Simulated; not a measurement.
# PdH2, PBE: a self-consistent calculation at fixed positions

Program: an electronic-structure code (development build), plane waves with its own PAW datasets. The system is an isolated atom, molecule or cluster in a periodic box.

## Input

Lengths are in Å, energies in eV and positions fractional. Keys for the starting density, mixing and convergence are left out.

```yaml
crystal:
  lattice:
    - [11.180222, 0.0, 0.0]
    - [0.0, 11.180222, 0.0]
    - [0.0, 0.0, 11.180222]
  atoms:
    - { symbol: Pd, position: [0.5, 0.5, 0.5], spin: 1 }
    - { symbol: H, position: [0.5, 0.5, 0.648312476] }
    - { symbol: H, position: [0.5, 0.5, 0.351687524] }
kpoints:
  mp_grid: { grid: [1, 1, 1], shift: [0.0, 0.0, 0.0] }
magnetization:
  spin_polarized: true
scf:
  occupations: { method: fermi_dirac }
hamiltonian:
  pseudopotentials: { kind: paw }
  xc: pbe
basis:
  ecutwfc: 420
```

## Result

- Free energy: -6999.8164 eV per cell, -2333.2721 eV per atom (its zero depends on the PAW datasets)
- Energy extrapolated to zero smearing: -6999.7435 eV per cell
- Valence electrons: 20
- k-points at the start of the run: 1
- Spin: collinear
- Total spin moment of the cell: about 0.7 μB

Electrons near each atom are the smooth valence density's integral over a sphere (radii in Å: Pd 1.40, H 0.66). The spheres may overlap, only waves up to 11 Å⁻¹ are summed, and the values aren't ionic charges. The spin moments are the program's own, from other spheres that don't overlap.

| Atom | Electrons | Spin moment, μB |
|---|---|---|
| Pd 1 | 17.10 | 0.06 |
| H 2 | 0.63 | 0.12 |
| H 3 | 0.63 | 0.12 |

Long-wave Fourier components of the smooth valence density, as its integral over the cell times exp(-iG·r), in electrons:

| h k l | d, Å | Re | Im |
|---|---|---|---|
| 0 0 1 | 11.180 | -18.4 | 0.00 |
| 0 1 0 | 11.180 | -19.3 | 0.00 |
| 1 0 0 | 11.180 | -19.3 | 0.00 |
| 0 1 1 | 7.906 | 17.8 | 0.00 |
| 0 1 -1 | 7.906 | 17.8 | 0.00 |
| 1 0 1 | 7.906 | 17.8 | 0.00 |
| 1 0 -1 | 7.906 | 17.8 | 0.00 |
| 1 1 0 | 7.906 | 18.7 | 0.00 |
| 1 -1 0 | 7.906 | 18.7 | 0.00 |
| 1 1 1 | 6.455 | -17.3 | 0.00 |
| 1 1 -1 | 6.455 | -17.3 | 0.00 |
| 1 -1 1 | 6.455 | -17.3 | 0.00 |
| 1 -1 -1 | 6.455 | -17.3 | 0.00 |
| 0 0 2 | 5.590 | 14.9 | 0.00 |

This state isn't known to be the ground state.
